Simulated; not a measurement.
# O6EuDy2, a composed functional: a self-consistent calculation at fixed positions

Program: an electronic-structure code (development build), plane waves with its own PAW datasets. The cell is a known structure type with other elements put in, at an estimated volume. It was generated, and needn't be a real material.

## Input

Lengths are in Å, energies in eV and positions fractional. Keys for the starting density, mixing and convergence are left out.

```yaml
crystal:
  lattice:
    - [4.152833, 0.0, 0.0]
    - [0.0, 4.152833, 0.0]
    - [0.0, 0.0, 8.350439]
  atoms:
    - { symbol: O, position: [0.0, 0.5, 0.221] }
    - { symbol: O, position: [0.0, 0.5, 0.779] }
    - { symbol: O, position: [0.5, 0.5, 0.5] }
    - { symbol: O, position: [0.5, 0.5, 0.0] }
    - { symbol: Eu, position: [0.0, 0.0, 0.0] }
    - { symbol: O, position: [0.5, 0.0, 0.224] }
    - { symbol: O, position: [0.5, 0.0, 0.776] }
    - { symbol: Dy, position: [0.5, 0.5, 0.2595] }
    - { symbol: Dy, position: [0.5, 0.5, 0.7405] }
kpoints:
  mp_grid: { grid: [4, 4, 2], shift: [0.5, 0.5, 0.0] }
magnetization:
  spin_polarized: false
scf:
  occupations: { method: fermi_dirac }
hamiltonian:
  pseudopotentials: { kind: paw }
  xc: { exchange: r2scan, correlation: pbe }
basis:
  ecutwfc: 500
```

## Result

- Free energy: -33415.0485 eV per cell, -3712.7832 eV per atom (its zero depends on the PAW datasets)
- Energy extrapolated to zero smearing: -33414.9527 eV per cell
- Valence electrons: 93
- k-points at the start of the run: 16 (the crystal's symmetry wasn't imposed)
- Spin: not polarised

Electrons near each atom are the smooth valence density's integral over a sphere (radii in Å: O 0.95, Eu 1.40, Dy 1.40). The spheres may overlap, only waves up to 11 Å⁻¹ are summed, and the values aren't ionic charges.

| Atom | Electrons |
|---|---|
| O 1 | 5.69 |
| O 2 | 5.69 |
| O 3 | 5.68 |
| O 4 | 5.64 |
| Eu 5 | 14.33 |
| O 6 | 5.69 |
| O 7 | 5.69 |
| Dy 8 | 18.40 |
| Dy 9 | 18.40 |

Long-wave Fourier components of the smooth valence density, as its integral over the cell times exp(-iG·r), in electrons:

| h k l | d, Å | Re | Im |
|---|---|---|---|
| 0 0 1 | 8.350 | 17.0 | 0.00 |
| 0 0 2 | 4.175 | -27.3 | 0.00 |
| 0 1 0 | 4.153 | -28.7 | 0.00 |
| 1 0 0 | 4.153 | -28.7 | 0.00 |
| 0 1 1 | 3.718 | 12.6 | 0.00 |
| 0 1 -1 | 3.718 | 12.6 | 0.00 |
| 1 0 1 | 3.718 | 13.0 | 0.00 |
| 1 0 -1 | 3.718 | 13.0 | 0.00 |
| 0 1 2 | 2.944 | 24.7 | 0.00 |
| 0 1 -2 | 2.944 | 24.7 | 0.00 |
| 1 0 2 | 2.944 | 24.9 | 0.00 |
| 1 0 -2 | 2.944 | 24.9 | 0.00 |
| 1 1 0 | 2.937 | 24.8 | 0.00 |
| 1 -1 0 | 2.937 | 24.8 | 0.00 |

This state isn't known to be the ground state.
